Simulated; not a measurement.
# Pr2Si4Os4, a composed functional: a self-consistent calculation at fixed positions

Program: an electronic-structure code (development build), plane waves with its own PAW datasets. The cell is strained, with displaced atoms. It was generated, and needn't be a real material.

## Input

Lengths are in Å, energies in eV and positions fractional. Keys for the starting density, mixing and convergence are left out.

```yaml
crystal:
  lattice:
    - [-2.066168, 2.071835, 4.914781]
    - [4.140466, -1.2e-05, 0.003427]
    - [2.066144, 6.21631, -4.915131]
  atoms:
    - { symbol: Pr, position: [0.001045, 0.015969, 0.998418] }
    - { symbol: Pr, position: [0.507256, 0.011339, 0.486646] }
    - { symbol: Si, position: [0.057912, 0.370178, 0.316094] }
    - { symbol: Si, position: [0.527892, 0.367676, 0.80671] }
    - { symbol: Si, position: [0.437113, 0.627195, 0.182133] }
    - { symbol: Si, position: [0.943728, 0.63522, 0.681248] }
    - { symbol: Os, position: [0.130353, 0.265596, 0.618999] }
    - { symbol: Os, position: [0.644599, 0.249864, 0.137958] }
    - { symbol: Os, position: [0.370793, 0.794066, 0.862237] }
    - { symbol: Os, position: [0.873974, 0.728148, 0.378908] }
kpoints:
  mp_grid: { grid: [4, 5, 3], shift: [0.5, 0.5, 0.5] }
magnetization:
  spin_polarized: false
scf:
  occupations: { method: fermi_dirac }
  lower_state_search: standard
hamiltonian:
  pseudopotentials: { kind: paw }
  xc: { exchange: r2scan, correlation: pbe }
basis:
  ecutwfc: 500
```

## Result

- Free energy: -62038.4058 eV per cell, -6203.8406 eV per atom (its zero depends on the PAW datasets)
- Energy extrapolated to zero smearing: -62038.1310 eV per cell
- Valence electrons: 106
- k-points at the start of the run: 30
- Spin: not polarised

Electrons near each atom are the smooth valence density's integral over a sphere (radii in Å: Pr 1.40, Si 1.40, Os 1.40). The spheres may overlap, only waves up to 11 Å⁻¹ are summed, and the values aren't ionic charges.

| Atom | Electrons |
|---|---|
| Pr 1 | 10.39 |
| Pr 2 | 10.44 |
| Si 3 | 4.34 |
| Si 4 | 4.35 |
| Si 5 | 4.02 |
| Si 6 | 4.18 |
| Os 7 | 15.32 |
| Os 8 | 15.17 |
| Os 9 | 15.25 |
| Os 10 | 15.24 |

Long-wave Fourier components of the smooth valence density, as the integral over the cell of the density times exp(-iG·r), in electrons:

| h k l | d, Å | Re | Im |
|---|---|---|---|
| 0 0 1 | 7.638 | -2.54 | -0.92 |
| 1 0 0 | 5.141 | 0.99 | 0.37 |
| 1 0 -1 | 4.917 | -34.1 | 0.39 |
| 0 0 2 | 3.819 | 7.49 | 1.21 |
| 1 0 1 | 3.819 | 13.3 | -0.21 |
| 0 1 0 | 3.818 | 10.3 | -1.78 |
| 1 -1 -1 | 3.814 | 8.37 | -0.30 |
| 0 1 1 | 3.641 | 2.36 | 1.81 |
| 1 -1 0 | 3.639 | -4.21 | -1.49 |
| 1 0 -2 | 3.554 | 2.73 | 1.71 |
| 0 1 -1 | 3.227 | 4.90 | -2.19 |
| 1 -1 -2 | 3.223 | -1.25 | 3.17 |
| 1 -1 1 | 2.929 | -20.0 | 0.43 |
| 0 1 2 | 2.929 | -20.8 | 2.23 |

This state isn't known to be the ground state. Spin polarisation was switched off, and a magnetic state may lie much lower.
